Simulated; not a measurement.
# Mo2Al2Ge2, a composed functional: a self-consistent calculation at fixed positions

Program: an electronic-structure code (development build), plane waves with its own PAW datasets. The cell is a known structure type with other elements put in, at an estimated volume. It was generated, and needn't be a real material.

## Input

Lengths are in Å, energies in eV and positions fractional. Keys for the starting density, mixing and convergence are left out.

```yaml
crystal:
  lattice:
    - [3.521984, 0.0, 0.0]
    - [1.760992, -7.667333, 0.0]
    - [0.0, 0.0, -3.401368]
  atoms:
    - { symbol: Mo, position: [0.0891, 0.8218, 0.75] }
    - { symbol: Mo, position: [0.9109, 0.1782, 0.25] }
    - { symbol: Al, position: [0.304, 0.392, 0.75] }
    - { symbol: Al, position: [0.696, 0.608, 0.25] }
    - { symbol: Ge, position: [0.465, 0.07, 0.75] }
    - { symbol: Ge, position: [0.535, 0.93, 0.25] }
kpoints:
  mp_grid: { grid: [5, 3, 5], shift: [0.0, 0.0, 0.0] }
magnetization:
  spin_polarized: false
scf:
  occupations: { method: methfessel_paxton, width: 0.0139 }
  lower_state_search: "off"
hamiltonian:
  pseudopotentials: { kind: paw }
  xc: { exchange: r2scan, correlation: pbe }
basis:
  ecutwfc: 500
```

## Result

- Free energy: -19614.3599 eV per cell, -3269.0600 eV per atom (its zero depends on the PAW datasets)
- Energy extrapolated to zero smearing: -19614.3599 eV per cell
- Valence electrons: 62
- k-points at the start of the run: 24
- Spin: not polarised

Electrons near each atom are the smooth valence density's integral over a sphere (radii in Å: Mo 1.40, Al 1.40, Ge 1.40). The spheres may overlap, only waves up to 11 Å⁻¹ are summed, and the values aren't ionic charges.

| Atom | Electrons |
|---|---|
| Mo 1 | 12.93 |
| Mo 2 | 12.93 |
| Al 3 | 2.02 |
| Al 4 | 2.02 |
| Ge 5 | 14.52 |
| Ge 6 | 14.52 |

Long-wave Fourier components of the smooth valence density, as its integral over the cell times exp(-iG·r), in electrons:

| h k l | d, Å | Re | Im |
|---|---|---|---|
| 0 1 0 | 7.667 | 31.0 | 0.00 |
| 0 2 0 | 3.834 | 2.48 | 0.00 |
| 1 0 0 | 3.433 | -5.87 | 0.00 |
| 1 1 0 | 3.433 | -5.88 | 0.00 |
| 0 1 1 | 3.109 | -5.37 | 0.00 |
| 0 1 -1 | 3.109 | 5.37 | 0.00 |
| 1 2 0 | 2.900 | -16.0 | 0.00 |
| 1 -1 0 | 2.900 | -16.0 | 0.00 |
| 0 3 0 | 2.556 | -7.85 | 0.00 |
| 0 2 1 | 2.544 | 3.27 | 0.00 |
| 0 2 -1 | 2.544 | -3.27 | 0.00 |
| 1 0 1 | 2.416 | 10.0 | 0.00 |
| 1 0 -1 | 2.416 | -10.0 | 0.00 |
| 1 1 1 | 2.416 | -10.0 | 0.00 |

This state isn't known to be the ground state.
